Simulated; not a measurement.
# TmTe, r2SCAN +U with spin-orbit coupling: a self-consistent calculation at fixed positions

Program: an electronic-structure code (development build), plane waves with its own PAW datasets. The cell is a known structure type with other elements put in, at an estimated volume. It was generated, and needn't be a real material.

## Input

Lengths are in Å, energies in eV and positions fractional. Keys for the starting density, mixing and convergence are left out.

```yaml
crystal:
  lattice:
    - [0.0, 3.1343504, 3.1343504]
    - [3.1343504, 0.0, 3.1343504]
    - [3.1343504, 3.1343504, 0.0]
  atoms:
    - { symbol: Tm, position: [0.0, 0.0, 0.0] }
    - { symbol: Te, position: [0.5, 0.5, 0.5] }
kpoints:
  mp_grid: { grid: [5, 5, 5], shift: [0.0, 0.0, 0.0] }
magnetization:
  noncollinear: true
  spin_orbit: true
scf:
  occupations: { method: fermi_dirac, width: 0.0496 }
hamiltonian:
  pseudopotentials: { kind: paw_fr }
  xc: r2scan
  hubbard:
    projectors: all-electron-ortho-atomic
    sites: [{ species: Tm, l: f, u_eff: 4.56 }]
basis:
  ecutwfc: 500
```

## Result

- Free energy: -19885.0676 eV per cell, -9942.5338 eV per atom (its zero depends on the PAW datasets)
- Energy extrapolated to zero smearing: -19885.0340 eV per cell
- Valence electrons: 39
- k-points at the start of the run: 63 (the crystal's symmetry wasn't imposed)
- Spin: spinor wavefunctions, with every site's spin moment under 0.01 μB

Electrons near each atom are the smooth valence density's integral over a sphere (radii in Å: Tm 1.40, Te 1.40). The spheres may overlap, only waves up to 11 Å⁻¹ are summed, and the values aren't ionic charges.

| Atom | Electrons |
|---|---|
| Tm 1 | 20.85 |
| Te 2 | 14.38 |

Eigenvalues of the Hubbard occupation matrices (spin and orbital together):

- Tm 1 4f: 0.39 0.39 1.00 1.00 1.00 1.00 1.00 1.00 1.00 1.00 1.00 1.00 1.00 1.00

Long-wave Fourier components of the smooth valence density, as its integral over the cell times exp(-iG·r), in electrons:

| h k l | d, Å | Re | Im |
|---|---|---|---|
| 0 0 1 | 3.619 | 6.40 | 0.00 |
| 0 1 0 | 3.619 | 6.40 | 0.00 |
| 1 0 0 | 3.619 | 6.40 | 0.00 |
| 1 1 1 | 3.619 | 6.40 | 0.00 |
| 0 1 1 | 3.134 | 26.0 | 0.00 |
| 1 0 1 | 3.134 | 26.0 | 0.00 |
| 1 1 0 | 3.134 | 26.0 | 0.00 |
| 0 1 -1 | 2.216 | 19.7 | 0.00 |
| 1 0 -1 | 2.216 | 19.7 | 0.00 |
| 1 1 2 | 2.216 | 19.7 | 0.00 |
| 1 -1 0 | 2.216 | 19.7 | 0.00 |
| 1 2 1 | 2.216 | 19.7 | 0.00 |
| 2 1 1 | 2.216 | 19.7 | 0.00 |
| 1 1 -1 | 1.890 | 5.64 | 0.00 |

A later search on this cell and these settings reached a state 724 meV per atom lower, so the state above isn't the ground state. An open f shell has many self-consistent states, and a run often ends in a higher one.
